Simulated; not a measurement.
# Eu2Tm2Cu2Te6, a composed functional: a self-consistent calculation at fixed positions

Program: an electronic-structure code (development build), plane waves with its own PAW datasets. The cell is a known structure type with other elements put in, then strained and with its atoms displaced. It was generated, and needn't be a real material.

## Input

Lengths are in Å, energies in eV and positions fractional. Keys for the starting density, mixing and convergence are left out.

```yaml
crystal:
  lattice:
    - [4.228604, -0.050254, 0.056732]
    - [2.197913, -7.066103, 0.037888]
    - [-0.146893, 0.014819, -10.960914]
  atoms:
    - { symbol: Eu, position: [0.742686, 0.504637, 0.755236] }
    - { symbol: Eu, position: [0.246515, 0.522967, 0.246122] }
    - { symbol: Tm, position: [0.002126, 0.978205, 0.000753] }
    - { symbol: Tm, position: [0.002321, 0.022116, 0.510143] }
    - { symbol: Cu, position: [0.407559, 0.08471, 0.74331] }
    - { symbol: Cu, position: [0.551456, 0.9405, 0.240615] }
    - { symbol: Te, position: [0.066976, 0.846306, 0.75145] }
    - { symbol: Te, position: [0.945505, 0.147742, 0.242695] }
    - { symbol: Te, position: [0.359894, 0.279058, 0.938896] }
    - { symbol: Te, position: [0.684006, 0.708479, 0.43552] }
    - { symbol: Te, position: [0.627841, 0.715734, 0.049847] }
    - { symbol: Te, position: [0.361644, 0.294224, 0.560273] }
kpoints:
  mp_grid: { grid: [5, 3, 2], shift: [0.5, 0.5, 0.5] }
magnetization:
  spin_polarized: false
scf:
  occupations: { method: fermi_dirac }
  lower_state_search: standard
hamiltonian:
  pseudopotentials: { kind: paw }
  xc: { exchange: r2scan, correlation: pbesol }
basis:
  ecutwfc: 500
```

## Result

- Free energy: -98748.7970 eV per cell, -8229.0664 eV per atom (its zero depends on the PAW datasets)
- Energy extrapolated to zero smearing: -98748.3844 eV per cell
- Valence electrons: 214
- k-points at the start of the run: 15
- Spin: not polarised

Electrons near each atom are the smooth valence density's integral over a sphere (radii in Å: Eu 1.40, Tm 1.40, Cu 1.40, Te 1.40). The spheres may overlap, only waves up to 11 Å⁻¹ are summed, and the values aren't ionic charges.

| Atom | Electrons |
|---|---|
| Eu 1 | 14.61 |
| Eu 2 | 14.60 |
| Tm 3 | 20.97 |
| Tm 4 | 20.90 |
| Cu 5 | 18.62 |
| Cu 6 | 18.57 |
| Te 7 | 14.37 |
| Te 8 | 14.36 |
| Te 9 | 14.30 |
| Te 10 | 14.26 |
| Te 11 | 14.35 |
| Te 12 | 14.33 |

Long-wave Fourier components of the smooth valence density, as its integral over the cell times exp(-iG·r), in electrons:

| h k l | d, Å | Re | Im |
|---|---|---|---|
| 0 0 1 | 10.958 | 2.59 | 1.97 |
| 0 1 0 | 7.040 | 47.8 | 0.24 |
| 0 1 -1 | 5.929 | -12.5 | 6.88 |
| 0 1 1 | 5.917 | 15.9 | 5.67 |
| 0 0 2 | 5.479 | -9.32 | -5.00 |
| 0 1 -2 | 4.328 | 11.9 | 6.83 |
| 0 1 2 | 4.319 | 6.64 | -5.78 |
| 1 1 0 | 4.075 | -4.79 | -1.03 |
| 1 0 0 | 4.022 | 0.87 | -3.94 |
| 1 1 -1 | 3.853 | 3.38 | 0.95 |
| 1 0 -1 | 3.806 | -15.5 | -1.46 |
| 1 1 1 | 3.787 | 0.00 | 1.85 |
| 1 0 1 | 3.746 | 9.65 | -0.36 |
| 0 0 3 | 3.653 | -1.64 | 3.69 |

This state isn't known to be the ground state.
